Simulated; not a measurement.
# Dy2Cl6, a composed functional: a self-consistent calculation at fixed positions

Program: an electronic-structure code (development build), plane waves with its own PAW datasets. The cell is a known structure type with other elements put in, then strained and with its atoms displaced. It was generated, and needn't be a real material.

## Input

Lengths are in Å, energies in eV and positions fractional. Keys for the starting density, mixing and convergence are left out.

```yaml
crystal:
  lattice:
    - [3.495832, 6.035416, 0.031223]
    - [3.228836, -5.88075, -0.070031]
    - [2.256526, 0.000221, -6.104529]
  atoms:
    - { symbol: Dy, position: [0.179576, 0.861394, 0.003152] }
    - { symbol: Dy, position: [0.860612, 0.182193, 0.968608] }
    - { symbol: Cl, position: [0.252664, 0.25674, 0.740716] }
    - { symbol: Cl, position: [0.768098, 0.767212, 0.23771] }
    - { symbol: Cl, position: [0.4305, 0.053071, 0.234535] }
    - { symbol: Cl, position: [0.946323, 0.604036, 0.757563] }
    - { symbol: Cl, position: [0.591613, 0.935262, 0.771369] }
    - { symbol: Cl, position: [0.069766, 0.434816, 0.241365] }
kpoints:
  mp_grid: { grid: [3, 4, 3], shift: [0.5, 0.0, 0.0] }
magnetization:
  spin_polarized: false
scf:
  occupations: { method: fermi_dirac }
  lower_state_search: standard
hamiltonian:
  pseudopotentials: { kind: paw }
  xc: { exchange: r2scan, correlation: pbe }
basis:
  ecutwfc: 500
```

## Result

- Free energy: -27745.4882 eV per cell, -3468.1860 eV per atom (its zero depends on the PAW datasets)
- Energy extrapolated to zero smearing: -27745.2295 eV per cell
- Valence electrons: 82
- k-points at the start of the run: 19
- Spin: not polarised

Electrons near each atom are the smooth valence density's integral over a sphere (radii in Å: Dy 1.40, Cl 1.28). The spheres may overlap, only waves up to 11 Å⁻¹ are summed, and the values aren't ionic charges.

| Atom | Electrons |
|---|---|
| Dy 1 | 17.71 |
| Dy 2 | 17.70 |
| Cl 3 | 6.29 |
| Cl 4 | 6.26 |
| Cl 5 | 6.30 |
| Cl 6 | 6.29 |
| Cl 7 | 6.30 |
| Cl 8 | 6.27 |

Long-wave Fourier components of the smooth valence density, as the integral over the cell of the density times exp(-iG·r), in electrons:

| h k l | d, Å | Re | Im |
|---|---|---|---|
| 0 0 1 | 6.091 | 36.1 | 2.94 |
| 1 -1 0 | 5.953 | -17.3 | 0.26 |
| 1 0 0 | 5.675 | 19.1 | -2.13 |
| 0 1 0 | 5.452 | 18.8 | -0.81 |
| 1 0 1 | 4.995 | 15.2 | 0.24 |
| 0 1 1 | 4.896 | 22.1 | -0.35 |
| 1 -1 -1 | 4.294 | -11.0 | -0.42 |
| 1 -1 1 | 4.221 | -16.4 | 0.05 |
| 1 0 -1 | 3.629 | 15.6 | -2.99 |
| 0 1 -1 | 3.547 | 11.3 | -1.77 |
| 2 -1 0 | 3.432 | -26.9 | 2.75 |
| 1 1 1 | 3.309 | 23.1 | -4.27 |
| 1 -2 0 | 3.285 | -27.4 | -3.26 |
| 2 -1 1 | 3.247 | -3.41 | -0.52 |

This state isn't known to be the ground state. Spin polarisation was switched off, and a magnetic state may lie much lower.
